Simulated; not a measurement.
# V2As4, a composed functional: a self-consistent calculation at fixed positions

Program: an electronic-structure code (development build), plane waves with its own PAW datasets. The cell is a known structure type with other elements put in, at an estimated volume. It was generated, and needn't be a real material.

## Input

Lengths are in Å, energies in eV and positions fractional. Keys for the starting density, mixing and convergence are left out.

```yaml
crystal:
  lattice:
    - [0.0, 3.280868, 0.0]
    - [4.507217, -1.640434, 0.0]
    - [-0.746219, 1.640434, -6.688329]
  atoms:
    - { symbol: V, position: [0.8452, 0.3922, 0.7018], spin: 2.0 }
    - { symbol: V, position: [0.1548, 0.6078, 0.2982], spin: 2.0 }
    - { symbol: As, position: [0.1665, 0.2568, 0.9688] }
    - { symbol: As, position: [0.8785, 0.7432, 0.0312] }
    - { symbol: As, position: [0.5933, 0.8021, 0.6067] }
    - { symbol: As, position: [0.3979, 0.1979, 0.3933] }
kpoints:
  mp_grid: { grid: [6, 4, 3], shift: [0, 0, 0] }
magnetization:
  spin_polarized: true
scf:
  occupations: { method: fermi_dirac }
hamiltonian:
  pseudopotentials: { kind: paw }
  xc: { preset: r2scan0, exx: 0.069 }
basis:
  ecutwfc: 500
```

## Result

- Free energy: -25292.5920 eV per cell, -4215.4320 eV per atom (its zero depends on the PAW datasets)
- Energy extrapolated to zero smearing: -25292.5811 eV per cell
- Valence electrons: 86
- k-points at the start of the run: 38
- Spin: collinear
- Total spin moment of the cell: about 0.0 μB

Electrons near each atom are the smooth valence density's integral over a sphere (radii in Å: V 1.40, As 1.40). The spheres may overlap, only waves up to 11 Å⁻¹ are summed, and the values aren't ionic charges. The spin moments are the program's own, from other spheres that don't overlap.

| Atom | Electrons | Spin moment, μB |
|---|---|---|
| V 1 | 12.29 | 0.26 |
| V 2 | 12.29 | -0.26 |
| As 3 | 14.29 | -0.01 |
| As 4 | 14.29 | 0.01 |
| As 5 | 14.16 | -0.01 |
| As 6 | 14.16 | 0.01 |

Long-wave Fourier components of the smooth valence density, as its integral over the cell times exp(-iG·r), in electrons:

| h k l | d, Å | Re | Im |
|---|---|---|---|
| 0 0 1 | 6.688 | -1.61 | 0.00 |
| 0 1 0 | 4.479 | -9.40 | 0.00 |
| 0 1 -1 | 3.929 | -4.88 | 0.00 |
| 0 1 1 | 3.545 | 0.18 | 0.00 |
| 0 0 2 | 3.344 | 9.93 | 0.00 |
| 1 0 0 | 3.027 | 5.25 | -2.22 |
| 1 -1 1 | 3.027 | 5.25 | -2.22 |
| 1 0 1 | 2.978 | 4.84 | -1.98 |
| 1 -1 0 | 2.978 | 4.84 | -1.98 |
| 0 1 -2 | 2.835 | -8.77 | 0.00 |
| 1 0 -1 | 2.581 | 35.3 | -0.64 |
| 1 -1 2 | 2.581 | 35.3 | -0.64 |
| 0 1 2 | 2.548 | 28.0 | 0.00 |
| 1 -1 -1 | 2.491 | 21.7 | -1.98 |

This state isn't known to be the ground state.
